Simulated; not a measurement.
# InNd2TmN, PBE: a self-consistent calculation at fixed positions

Program: an electronic-structure code (development build), plane waves with its own PAW datasets. The cell is a crystal's, with a point defect. It was generated, and needn't be a real material.

## Input

Lengths are in Å, energies in eV and positions fractional. Keys for the starting density, mixing and convergence are left out.

```yaml
crystal:
  lattice:
    - [5.125398, -0.05586, -0.041798]
    - [-0.05586, 4.974209, 0.104976]
    - [-0.041798, 0.104976, 4.848829]
  atoms:
    - { symbol: In, position: [0.004796, 0.99989, 0.000322] }
    - { symbol: Nd, position: [0.506935, 0.500911, 0.999377] }
    - { symbol: Nd, position: [0.001027, 0.496969, 0.508233] }
    - { symbol: Tm, position: [0.499613, 0.985562, 0.500067] }
    - { symbol: "N", position: [0.507514, 0.51407, 0.499809] }
kpoints:
  mp_grid: { grid: [4, 4, 4], shift: [0.5, 0.0, 0.0] }
magnetization:
  spin_polarized: false
scf:
  occupations: { method: fermi_dirac, width: 0.051 }
  lower_state_search: "off"
hamiltonian:
  pseudopotentials: { kind: paw }
  xc: pbe
basis:
  ecutwfc: 420
```

## Result

- Free energy: -33555.6443 eV per cell, -6711.1289 eV per atom (its zero depends on the PAW datasets)
- Energy extrapolated to zero smearing: -33555.3913 eV per cell
- Valence electrons: 69
- k-points at the start of the run: 32
- Spin: not polarised

Electrons near each atom are the smooth valence density's integral over a sphere (radii in Å: In 1.40, Nd 1.40, Tm 1.40, N 1.02). The spheres may overlap, only waves up to 11 Å⁻¹ are summed, and the values aren't ionic charges.

| Atom | Electrons |
|---|---|
| In 1 | 11.48 |
| Nd 2 | 11.60 |
| Nd 3 | 11.55 |
| Tm 4 | 20.91 |
| N 5 | 4.79 |

Long-wave Fourier components of the smooth valence density, as its integral over the cell times exp(-iG·r), in electrons:

| h k l | d, Å | Re | Im |
|---|---|---|---|
| 1 0 0 | 5.124 | -13.5 | 0.23 |
| 0 1 0 | 4.970 | 5.04 | 2.05 |
| 0 0 1 | 4.845 | -13.4 | 0.55 |
| 1 -1 0 | 3.607 | -4.53 | 1.33 |
| 1 0 -1 | 3.549 | 14.1 | -0.37 |
| 0 1 1 | 3.545 | -4.57 | -2.16 |
| 1 1 0 | 3.530 | -4.57 | -2.88 |
| 1 0 1 | 3.493 | 14.0 | 0.33 |
| 0 1 -1 | 3.398 | -4.62 | -1.26 |
| 1 -1 -1 | 2.953 | 32.4 | -1.83 |
| 1 1 1 | 2.879 | 31.6 | 1.13 |
| 1 -1 1 | 2.836 | 31.1 | -2.40 |
| 1 1 -1 | 2.827 | 31.0 | 1.75 |
| 2 0 0 | 2.562 | 34.1 | -1.13 |

This state isn't known to be the ground state.
